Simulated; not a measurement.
# BRh3Dy, PBE +U: a self-consistent calculation at fixed positions

Program: an electronic-structure code (development build), plane waves with its own PAW datasets. The cell is strained, with displaced atoms. It was generated, and needn't be a real material.

## Input

Lengths are in Å, energies in eV and positions fractional. Keys for the starting density, mixing and convergence are left out.

```yaml
crystal:
  lattice:
    - [4.188881, -0.018487, 0.004294]
    - [-0.018487, 4.230948, -0.03017]
    - [0.004294, -0.03017, 4.220752]
  atoms:
    - { symbol: B, position: [0.508303, 0.510609, 0.532559] }
    - { symbol: Rh, position: [0.986489, 0.542409, 0.560817], spin: 1.0 }
    - { symbol: Rh, position: [0.480661, 0.07346, 0.494137], spin: -1.0 }
    - { symbol: Rh, position: [0.505665, 0.482129, 0.973016], spin: 1.0 }
    - { symbol: Dy, position: [0.970572, 0.989468, 0.00014], spin: -5.0 }
kpoints:
  mp_grid: { grid: [4, 4, 4], shift: [0.0, 0.0, 0.0] }
magnetization:
  spin_polarized: true
scf:
  occupations: { method: tetrahedron }
hamiltonian:
  pseudopotentials: { kind: paw }
  xc: pbe
  hubbard:
    projectors: all-electron-ortho-atomic
    sites: [{ species: Dy, l: f, u: 8.26, j: 0.55 }]
basis:
  ecutwfc: 420
```

## Result

- Free energy: -29971.8525 eV per cell, -5994.3705 eV per atom (its zero depends on the PAW datasets)
- Valence electrons: 74
- k-points at the start of the run: 36
- Spin: collinear
- Total spin moment of the cell: about -4.9 μB

Electrons near each atom are the smooth valence density's integral over a sphere (radii in Å: B 1.15, Rh 1.40, Dy 1.40). The spheres may overlap, only waves up to 11 Å⁻¹ are summed, and the values aren't ionic charges. The spin moments are the program's own, from other spheres that don't overlap.

| Atom | Electrons | Spin moment, μB |
|---|---|---|
| B 1 | 3.78 | 0.00 |
| Rh 2 | 16.54 | 0.07 |
| Rh 3 | 16.57 | 0.06 |
| Rh 4 | 16.62 | 0.06 |
| Dy 5 | 17.88 | -5.01 |

Eigenvalues of the Hubbard occupation matrices (spin up; spin down):

- Dy 5 4f: 0.00 0.00 0.01 0.01 0.01 1.00 1.00; 1.00 1.00 1.00 1.00 1.00 1.00 1.00

Long-wave Fourier components of the smooth valence density, as its integral over the cell times exp(-iG·r), in electrons:

| h k l | d, Å | Re | Im |
|---|---|---|---|
| 0 1 0 | 4.231 | -0.93 | -2.80 |
| 0 0 1 | 4.220 | 0.78 | 7.18 |
| 1 0 0 | 4.189 | -0.22 | 2.92 |
| 0 1 -1 | 3.009 | 4.37 | 8.12 |
| 1 -1 0 | 2.990 | 5.34 | -9.73 |
| 1 0 1 | 2.976 | 3.26 | 5.26 |
| 1 0 -1 | 2.970 | 4.20 | 0.79 |
| 0 1 1 | 2.967 | 2.21 | -4.54 |
| 1 1 0 | 2.964 | 3.45 | 9.23 |
| 1 -1 1 | 2.453 | 34.2 | 6.55 |
| 1 1 -1 | 2.435 | 34.5 | 0.17 |
| 1 -1 -1 | 2.426 | 31.5 | 8.66 |
| 1 1 1 | 2.416 | 33.0 | -2.22 |
| 0 2 0 | 2.115 | 27.2 | -6.75 |

This state isn't known to be the ground state. An open f shell has many self-consistent states, and a run often ends in a higher one.
